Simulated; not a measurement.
# Fe2O4Ag2, PBE: a self-consistent calculation at fixed positions

Program: an electronic-structure code (development build), plane waves with its own PAW datasets. The cell is strained, with displaced atoms. It was generated, and needn't be a real material.

## Input

Lengths are in Å, energies in eV and positions fractional. Keys for the starting density, mixing and convergence are left out.

```yaml
crystal:
  lattice:
    - [1.525015, 2.636684, 0.002009]
    - [-1.516632, 2.631845, 0.000298]
    - [0.006978, 0.005434, 12.413849]
  atoms:
    - { symbol: Fe, position: [0.003784, 0.997495, 0.000437] }
    - { symbol: Fe, position: [0.987699, 0.000773, 0.498324] }
    - { symbol: O, position: [0.338717, 0.33262, 0.079556] }
    - { symbol: O, position: [0.644889, 0.697416, 0.585105] }
    - { symbol: O, position: [0.361017, 0.335504, 0.417394] }
    - { symbol: O, position: [0.67253, 0.651083, 0.914311] }
    - { symbol: Ag, position: [0.349204, 0.323003, 0.249881] }
    - { symbol: Ag, position: [0.657843, 0.653966, 0.745403] }
kpoints:
  mp_grid: { grid: [7, 7, 2], shift: [0.5, 0.5, 0.5] }
magnetization:
  spin_polarized: false
scf:
  occupations: { method: fermi_dirac }
  lower_state_search: "off"
hamiltonian:
  pseudopotentials: { kind: paw }
  xc: pbe
basis:
  ecutwfc: 420
```

## Result

- Free energy: -26407.3567 eV per cell, -3300.9196 eV per atom (its zero depends on the PAW datasets)
- Energy extrapolated to zero smearing: -26407.1655 eV per cell
- Valence electrons: 94
- k-points at the start of the run: 49
- Spin: not polarised

Electrons near each atom are the smooth valence density's integral over a sphere (radii in Å: Fe 1.40, O 0.95, Ag 1.40). The spheres may overlap, only waves up to 11 Å⁻¹ are summed, and the values aren't ionic charges.

| Atom | Electrons |
|---|---|
| Fe 1 | 16.01 |
| Fe 2 | 16.00 |
| O 3 | 5.62 |
| O 4 | 5.63 |
| O 5 | 5.63 |
| O 6 | 5.59 |
| Ag 7 | 18.08 |
| Ag 8 | 18.17 |

Long-wave Fourier components of the smooth valence density, as its integral over the cell times exp(-iG·r), in electrons:

| h k l | d, Å | Re | Im |
|---|---|---|---|
| 0 0 1 | 12.414 | -0.47 | 0.07 |
| 0 0 2 | 6.207 | 6.23 | -0.64 |
| 0 0 3 | 4.138 | 1.51 | -0.44 |
| 0 0 4 | 3.103 | 39.8 | 1.70 |
| 1 0 0 | 2.638 | -0.94 | 1.07 |
| 1 1 0 | 2.634 | 4.10 | 0.58 |
| 0 1 0 | 2.631 | 1.84 | -0.60 |
| 1 0 1 | 2.581 | -23.7 | -0.97 |
| 1 0 -1 | 2.579 | 25.9 | -1.68 |
| 1 1 1 | 2.577 | 27.1 | -0.50 |
| 1 1 -1 | 2.576 | -27.1 | -1.31 |
| 0 1 -1 | 2.574 | 25.3 | 0.82 |
| 0 1 1 | 2.573 | -26.6 | -1.98 |
| 0 0 5 | 2.483 | -1.35 | -1.67 |

This state isn't known to be the ground state.
